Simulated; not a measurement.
# FeF3Na, r2SCAN: a self-consistent calculation at fixed positions

Program: an electronic-structure code (development build), plane waves with its own PAW datasets. The cell is a known structure type with other elements put in, at an estimated volume. It was generated, and needn't be a real material.

## Input

Lengths are in Å, energies in eV and positions fractional. Keys for the starting density, mixing and convergence are left out.

```yaml
crystal:
  lattice:
    - [4.29857232, 0.0, 0.0]
    - [0.0, 4.29857232, 0.0]
    - [0.0, 0.0, 4.29857232]
  atoms:
    - { symbol: Fe, position: [0.0, 0.0, 0.0], spin: 4.0 }
    - { symbol: F, position: [0.5, 0.0, 0.0] }
    - { symbol: F, position: [0.0, 0.5, 0.0] }
    - { symbol: F, position: [0.0, 0.0, 0.5] }
    - { symbol: Na, position: [0.5, 0.5, 0.5] }
kpoints:
  mp_grid: { grid: [4, 4, 4], shift: [0.5, 0.5, 0.5] }
magnetization:
  spin_polarized: true
scf:
  occupations: { method: fermi_dirac }
hamiltonian:
  pseudopotentials: { kind: paw }
  xc: r2scan
basis:
  ecutwfc: 500
```

## Result

- Free energy: -8407.1545 eV per cell, -1681.4309 eV per atom (its zero depends on the PAW datasets)
- Energy extrapolated to zero smearing: -8407.1499 eV per cell
- Valence electrons: 46
- k-points at the start of the run: 32 (the crystal's symmetry wasn't imposed)
- Spin: collinear
- Total spin moment of the cell: about 4.0 μB

Electrons near each atom are the smooth valence density's integral over a sphere (radii in Å: Fe 1.40, F 0.96, Na 1.40). The spheres may overlap, only waves up to 11 Å⁻¹ are summed, and the values aren't ionic charges. The spin moments are the program's own, from other spheres that don't overlap.

| Atom | Electrons | Spin moment, μB |
|---|---|---|
| Fe 1 | 15.00 | 3.54 |
| F 2 | 6.71 | 0.06 |
| F 3 | 6.71 | 0.06 |
| F 4 | 6.71 | 0.05 |
| Na 5 | 8.06 | 0.00 |

Long-wave Fourier components of the smooth valence density, as the integral over the cell of the density times exp(-iG·r), in electrons:

| h k l | d, Å | Re | Im |
|---|---|---|---|
| 0 0 1 | 4.299 | 12.0 | 0.00 |
| 0 1 0 | 4.299 | 12.0 | 0.00 |
| 1 0 0 | 4.299 | 12.0 | 0.00 |
| 0 1 1 | 3.039 | 12.4 | 0.00 |
| 0 1 -1 | 3.039 | 12.4 | 0.00 |
| 1 0 1 | 3.039 | 12.4 | 0.00 |
| 1 0 -1 | 3.039 | 12.4 | 0.00 |
| 1 1 0 | 3.039 | 12.3 | 0.00 |
| 1 -1 0 | 3.039 | 12.5 | 0.00 |
| 1 1 1 | 2.482 | -10.8 | 0.00 |
| 1 1 -1 | 2.482 | -10.8 | 0.00 |
| 1 -1 1 | 2.482 | -10.6 | 0.00 |
| 1 -1 -1 | 2.482 | -10.6 | 0.00 |
| 0 0 2 | 2.149 | 27.5 | 0.00 |

This state isn't known to be the ground state.
